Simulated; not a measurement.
# Ru2Ni2, PBE0: a self-consistent calculation at fixed positions

Program: an electronic-structure code (development build), plane waves with its own PAW datasets. The cell is a known structure type with other elements put in, at an estimated volume. It was generated, and needn't be a real material.

## Input

Lengths are in Å, energies in eV and positions fractional. Keys for the starting density, mixing and convergence are left out.

```yaml
crystal:
  lattice:
    - [3.783194, 0.0, 0.0]
    - [-1.891597, 3.276343, 0.0]
    - [0.0, 0.0, 4.731129]
  atoms:
    - { symbol: Ru, position: [0.3333, 0.6667, 0.25] }
    - { symbol: Ru, position: [0.6666, 0.3333, 0.75] }
    - { symbol: Ni, position: [0.0, 0.0, 0.0] }
    - { symbol: Ni, position: [0.0, 0.0, 0.5] }
kpoints:
  mp_grid: { grid: [3, 3, 2], shift: [0, 0, 0] }
magnetization:
  spin_polarized: false
scf:
  occupations: { method: fermi_dirac, width: 0.0774 }
hamiltonian:
  pseudopotentials: { kind: paw }
  xc: pbe0
basis:
  ecutwfc: 420
```

## Result

The hybrid ran on the mesh above. Its free energy and density were then corrected to a 6×6×4 mesh, by adding the change that a PBE run showed between the two meshes.

- Free energy: -23430.7402 eV per cell, -5857.6851 eV per atom (its zero depends on the PAW datasets)
- Valence electrons: 68
- k-points at the start of the run: 8
- Spin: not polarised

Electrons near each atom are the smooth valence density's integral over a sphere (radii in Å: Ru 1.40, Ni 1.38). The spheres may overlap, only waves up to 11 Å⁻¹ are summed, and the values aren't ionic charges.

| Atom | Electrons |
|---|---|
| Ru 1 | 14.94 |
| Ru 2 | 14.94 |
| Ni 3 | 18.08 |
| Ni 4 | 18.08 |

Long-wave Fourier components of the smooth valence density, as its integral over the cell times exp(-iG·r), in electrons:

| h k l | d, Å | Re | Im |
|---|---|---|---|
| 0 1 0 | 3.276 | 18.0 | 0.00 |
| 1 0 0 | 3.276 | 17.9 | 0.00 |
| 1 -1 0 | 3.276 | 17.9 | 0.00 |
| 0 1 1 | 2.693 | 14.9 | 0.00 |
| 0 1 -1 | 2.693 | -14.9 | 0.00 |
| 1 0 1 | 2.693 | -14.9 | 0.00 |
| 1 0 -1 | 2.693 | 14.9 | 0.00 |
| 1 -1 1 | 2.693 | 14.9 | 0.00 |
| 1 -1 -1 | 2.693 | -14.9 | 0.00 |
| 0 0 2 | 2.366 | 9.09 | 0.00 |
| 0 1 2 | 1.918 | 25.5 | 0.00 |
| 0 1 -2 | 1.918 | 25.5 | 0.00 |
| 1 0 2 | 1.918 | 25.5 | 0.00 |
| 1 0 -2 | 1.918 | 25.5 | 0.00 |

This state isn't known to be the ground state.
